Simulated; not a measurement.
# B6Th, a composed functional: a self-consistent calculation at fixed positions

Program: an electronic-structure code (development build), plane waves with its own PAW datasets. The cell is disordered. It was generated, and needn't be a real material.

## Input

Lengths are in Å, energies in eV and positions fractional. Keys for the starting density, mixing and convergence are left out.

```yaml
crystal:
  lattice:
    - [4.417712, 0.058435, 0.522081]
    - [0.184197, 4.253344, -0.833442]
    - [0.297931, 0.437277, 3.834917]
  atoms:
    - { symbol: B, position: [0.27004, 0.983029, 0.536227] }
    - { symbol: B, position: [0.046298, 0.992026, 0.183685] }
    - { symbol: B, position: [0.763072, 0.709139, 0.330561] }
    - { symbol: B, position: [0.627433, 0.051214, 0.148938] }
    - { symbol: B, position: [0.039899, 0.455025, 0.470532] }
    - { symbol: B, position: [0.94006, 0.214191, 0.839101] }
    - { symbol: Th, position: [0.421917, 0.530766, 0.890375] }
kpoints:
  mp_grid: { grid: [4, 4, 5], shift: [0.0, 0.0, 0.0] }
magnetization:
  spin_polarized: false
scf:
  occupations: { method: tetrahedron }
  lower_state_search: "off"
hamiltonian:
  pseudopotentials: { kind: paw }
  xc: { exchange: { rpw86: 0.57, b88: 0.43 }, correlation: pbe }
basis:
  ecutwfc: 420
```

## Result

- Free energy: -14251.4675 eV per cell, -2035.9239 eV per atom (its zero depends on the PAW datasets)
- Valence electrons: 30
- k-points at the start of the run: 42
- Spin: not polarised

Electrons near each atom are the smooth valence density's integral over a sphere (radii in Å: B 1.15, Th 1.40). The spheres may overlap, only waves up to 11 Å⁻¹ are summed, and the values aren't ionic charges.

| Atom | Electrons |
|---|---|
| B 1 | 2.82 |
| B 2 | 3.07 |
| B 3 | 3.03 |
| B 4 | 3.00 |
| B 5 | 2.91 |
| B 6 | 3.10 |
| Th 7 | 8.88 |

Long-wave Fourier components of the smooth valence density, as its integral over the cell times exp(-iG·r), in electrons:

| h k l | d, Å | Re | Im |
|---|---|---|---|
| 1 0 0 | 4.359 | -1.69 | -2.06 |
| 0 1 0 | 4.320 | -2.71 | 0.41 |
| 0 0 1 | 3.784 | 2.77 | 0.49 |
| 1 0 1 | 3.186 | -0.71 | -1.86 |
| 1 1 0 | 3.146 | 2.73 | -0.72 |
| 1 -1 0 | 2.997 | 2.59 | 2.89 |
| 0 1 -1 | 2.974 | -2.68 | 2.70 |
| 0 1 1 | 2.735 | 0.46 | -3.76 |
| 1 0 -1 | 2.614 | -4.24 | 1.66 |
| 1 -1 1 | 2.609 | 0.10 | 2.96 |
| 1 1 1 | 2.522 | 4.60 | 4.12 |
| 1 1 -1 | 2.328 | 2.29 | -0.65 |
| 2 0 0 | 2.179 | 1.07 | 0.58 |
| 0 2 0 | 2.160 | 2.60 | -1.00 |

This state isn't known to be the ground state.
